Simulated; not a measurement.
# Si9C8, PBE: a self-consistent calculation at fixed positions

Program: an electronic-structure code (development build), plane waves with its own PAW datasets. The cell is a slab in vacuum. It was generated, and needn't be a real material.

## Input

Lengths are in Å, energies in eV and positions fractional. Keys for the starting density, mixing and convergence are left out.

```yaml
crystal:
  lattice:
    - [9.21304039, 0.0, 0.0]
    - [-4.6065202, 7.97872702, 0.0]
    - [0.0, 0.0, 12.0]
  atoms:
    - { symbol: Si, position: [0.005694576, 0.002847288, 0.5], spin: 0.3333 }
    - { symbol: Si, position: [0.0, 0.333333333, 0.5] }
    - { symbol: Si, position: [0.0, 0.666666667, 0.5] }
    - { symbol: Si, position: [0.333333333, 0.0, 0.5] }
    - { symbol: Si, position: [0.333333333, 0.333333333, 0.5] }
    - { symbol: Si, position: [0.333333333, 0.666666667, 0.5] }
    - { symbol: Si, position: [0.663819379, 0.002847288, 0.5], spin: 0.3333 }
    - { symbol: Si, position: [0.666666667, 0.333333333, 0.5] }
    - { symbol: Si, position: [0.663819379, 0.66097209, 0.5], spin: 0.3333 }
    - { symbol: C, position: [0.111111111, 0.222222222, 0.5] }
    - { symbol: C, position: [0.111111111, 0.555555556, 0.5] }
    - { symbol: C, position: [0.111111111, 0.888888889, 0.5] }
    - { symbol: C, position: [0.444444444, 0.222222222, 0.5] }
    - { symbol: C, position: [0.444444444, 0.555555556, 0.5] }
    - { symbol: C, position: [0.444444444, 0.888888889, 0.5] }
    - { symbol: C, position: [0.777777778, 0.222222222, 0.5] }
    - { symbol: C, position: [0.777777778, 0.555555556, 0.5] }
kpoints:
  mp_grid: { grid: [3, 3, 1], shift: [0.0, 0.0, 0.0] }
magnetization:
  spin_polarized: true
scf:
  occupations: { method: fermi_dirac }
hamiltonian:
  pseudopotentials: { kind: paw }
  xc: pbe
basis:
  ecutwfc: 420
total_charge: 1
```

## Result

- Free energy: -7718.8702 eV per cell, -454.0512 eV per atom (its zero depends on the PAW datasets)
- Energy extrapolated to zero smearing: -7718.8149 eV per cell
- Valence electrons: 67
- k-points at the start of the run: 3
- Spin: collinear
- Total spin moment of the cell: about 0.5 μB

Electrons near each atom are the smooth valence density's integral over a sphere (radii in Å: Si 1.40, C 1.06). The spheres may overlap, only waves up to 11 Å⁻¹ are summed, and the values aren't ionic charges. The spin moments are the program's own, from other spheres that don't overlap.

| Atom | Electrons | Spin moment, μB |
|---|---|---|
| Si 1 | 3.93 | 0.03 |
| Si 2 | 4.46 | 0.00 |
| Si 3 | 4.46 | 0.00 |
| Si 4 | 4.46 | 0.00 |
| Si 5 | 4.46 | 0.00 |
| Si 6 | 4.46 | 0.00 |
| Si 7 | 3.93 | 0.03 |
| Si 8 | 4.46 | 0.00 |
| Si 9 | 3.93 | 0.03 |
| C 10 | 4.23 | 0.01 |
| C 11 | 4.23 | 0.00 |
| C 12 | 4.23 | 0.01 |
| C 13 | 4.23 | 0.00 |
| C 14 | 4.23 | 0.01 |
| C 15 | 4.23 | 0.01 |
| C 16 | 4.23 | 0.01 |
| C 17 | 4.23 | 0.01 |

Long-wave Fourier components of the smooth valence density, as its integral over the cell times exp(-iG·r), in electrons:

| h k l | d, Å | Re | Im |
|---|---|---|---|
| 0 0 1 | 12.000 | -63.4 | 0.00 |
| 0 1 0 | 7.979 | -3.01 | -2.64 |
| 1 0 0 | 7.979 | -0.78 | -3.92 |
| 1 -1 0 | 7.979 | -3.01 | -2.64 |
| 0 1 1 | 6.644 | 2.91 | 2.54 |
| 0 1 -1 | 6.644 | 2.91 | 2.54 |
| 1 0 1 | 6.644 | 0.75 | 3.79 |
| 1 0 -1 | 6.644 | 0.75 | 3.79 |
| 1 -1 1 | 6.644 | 2.91 | 2.54 |
| 1 -1 -1 | 6.644 | 2.91 | 2.54 |
| 0 0 2 | 6.000 | 53.9 | 0.00 |
| 0 1 2 | 4.795 | -2.63 | -2.27 |
| 0 1 -2 | 4.795 | -2.63 | -2.27 |
| 1 0 2 | 4.795 | -0.65 | -3.41 |

This state isn't known to be the ground state.
